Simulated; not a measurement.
# Tl2Ga2Se4, PBE: a self-consistent calculation at fixed positions

Program: an electronic-structure code (development build), plane waves with its own PAW datasets. The cell is strained, with displaced atoms. It was generated, and needn't be a real material.

## Input

Lengths are in Å, energies in eV and positions fractional. Keys for the starting density, mixing and convergence are left out.

```yaml
crystal:
  lattice:
    - [-0.086587, 0.010519, 6.310405]
    - [3.962619, -4.037541, 3.094271]
    - [4.043467, 4.031801, -3.202933]
  atoms:
    - { symbol: Tl, position: [0.26558, 0.983114, 0.980979] }
    - { symbol: Tl, position: [0.76735, 0.008996, 0.032588] }
    - { symbol: Ga, position: [0.704343, 0.49873, 0.487457] }
    - { symbol: Ga, position: [0.243478, 0.532923, 0.505888] }
    - { symbol: Se, position: [0.63735, 0.50599, 0.806579] }
    - { symbol: Se, position: [0.196563, 0.181169, 0.534444] }
    - { symbol: Se, position: [0.297906, 0.535597, 0.190137] }
    - { symbol: Se, position: [0.817418, 0.793842, 0.468025] }
kpoints:
  mp_grid: { grid: [4, 3, 3], shift: [0.0, 0.5, 0.5] }
magnetization:
  spin_polarized: false
scf:
  occupations: { method: fermi_dirac }
  lower_state_search: "off"
hamiltonian:
  pseudopotentials: { kind: paw }
  xc: pbe
total_charge: 1
basis:
  ecutwfc: 420
```

## Result

- Free energy: -52341.3931 eV per cell, -6542.6741 eV per atom (its zero depends on the PAW datasets)
- Energy extrapolated to zero smearing: -52341.3229 eV per cell
- Valence electrons: 115
- k-points at the start of the run: 19
- Spin: not polarised

Electrons near each atom are the smooth valence density's integral over a sphere (radii in Å: Tl 1.40, Ga 1.40, Se 1.40). The spheres may overlap, only waves up to 11 Å⁻¹ are summed, and the values aren't ionic charges.

| Atom | Electrons |
|---|---|
| Tl 1 | 11.12 |
| Tl 2 | 11.11 |
| Ga 3 | 12.23 |
| Ga 4 | 12.46 |
| Se 5 | 15.11 |
| Se 6 | 14.83 |
| Se 7 | 15.13 |
| Se 8 | 15.01 |

Long-wave Fourier components of the smooth valence density, as its integral over the cell times exp(-iG·r), in electrons:

| h k l | d, Å | Re | Im |
|---|---|---|---|
| 0 1 0 | 5.690 | -19.8 | 7.21 |
| 0 0 1 | 5.682 | -19.6 | -1.03 |
| 1 0 -1 | 5.022 | 0.48 | 4.36 |
| 1 0 0 | 4.980 | -5.40 | -3.60 |
| 1 1 -1 | 4.965 | -4.80 | -0.42 |
| 1 1 0 | 4.890 | 1.77 | 0.61 |
| 0 1 -1 | 4.040 | 13.4 | -0.89 |
| 0 1 1 | 4.002 | 26.9 | -1.36 |
| 2 1 -1 | 3.154 | 11.8 | 4.23 |
| 1 -1 -1 | 3.154 | -39.5 | -2.13 |
| 1 -1 0 | 3.153 | 30.0 | 0.47 |
| 1 0 -2 | 3.148 | 32.2 | 3.46 |
| 1 1 -2 | 3.142 | -32.1 | -1.52 |
| 1 0 1 | 3.117 | -19.8 | -4.24 |

This state isn't known to be the ground state.
